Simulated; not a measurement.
# Ru3B2Th, PBEsol: a self-consistent calculation at fixed positions

Program: an electronic-structure code (development build), plane waves with its own PAW datasets. The cell is disordered. It was generated, and needn't be a real material.

## Input

Lengths are in Å, energies in eV and positions fractional. Keys for the starting density, mixing and convergence are left out.

```yaml
crystal:
  lattice:
    - [3.901095, 1.025469, 0.289426]
    - [-3.245076, 4.611685, -0.485041]
    - [-0.383709, -0.373281, 4.335929]
  atoms:
    - { symbol: Ru, position: [0.614771, 0.275032, 0.171154] }
    - { symbol: Ru, position: [0.856145, 0.161713, 0.662237] }
    - { symbol: Ru, position: [0.520231, 0.47832, 0.695023] }
    - { symbol: B, position: [0.172918, 0.400892, 0.074336] }
    - { symbol: B, position: [0.615959, 0.891365, 0.036196] }
    - { symbol: Th, position: [0.162785, 0.787489, 0.439115] }
kpoints:
  mp_grid: { grid: [5, 4, 4], shift: [0.0, 0.5, 0.5] }
magnetization:
  spin_polarized: false
scf:
  occupations: { method: fermi_dirac, width: 0.0583 }
  lower_state_search: "off"
hamiltonian:
  pseudopotentials: { kind: paw }
  xc: pbesol
basis:
  ecutwfc: 420
```

## Result

- Free energy: -30808.7405 eV per cell, -5134.7901 eV per atom (its zero depends on the PAW datasets)
- Energy extrapolated to zero smearing: -30808.7079 eV per cell
- Valence electrons: 66
- k-points at the start of the run: 40
- Spin: not polarised

Electrons near each atom are the smooth valence density's integral over a sphere (radii in Å: Ru 1.40, B 1.15, Th 1.40). The spheres may overlap, only waves up to 11 Å⁻¹ are summed, and the values aren't ionic charges.

| Atom | Electrons |
|---|---|
| Ru 1 | 15.57 |
| Ru 2 | 15.40 |
| Ru 3 | 15.37 |
| B 4 | 2.89 |
| B 5 | 2.60 |
| Th 6 | 8.73 |

Long-wave Fourier components of the smooth valence density, as its integral over the cell times exp(-iG·r), in electrons:

| h k l | d, Å | Re | Im |
|---|---|---|---|
| 0 1 0 | 5.255 | -6.56 | -18.5 |
| 0 0 1 | 4.332 | -7.24 | 7.40 |
| 1 0 0 | 3.773 | -10.5 | 12.9 |
| 1 -1 0 | 3.772 | -3.07 | -2.25 |
| 0 1 -1 | 3.568 | -2.79 | -0.40 |
| 0 1 1 | 3.155 | 0.19 | -7.06 |
| 1 0 -1 | 2.961 | -1.97 | -0.27 |
| 1 -1 1 | 2.862 | -13.5 | 8.07 |
| 1 -1 -1 | 2.828 | 10.4 | -13.7 |
| 1 0 1 | 2.742 | -8.01 | 2.65 |
| 1 1 0 | 2.648 | 24.1 | 5.93 |
| 1 -2 0 | 2.646 | -11.0 | 3.31 |
| 0 2 0 | 2.627 | -5.50 | 0.61 |
| 1 1 -1 | 2.387 | -12.2 | -5.70 |

This state isn't known to be the ground state.
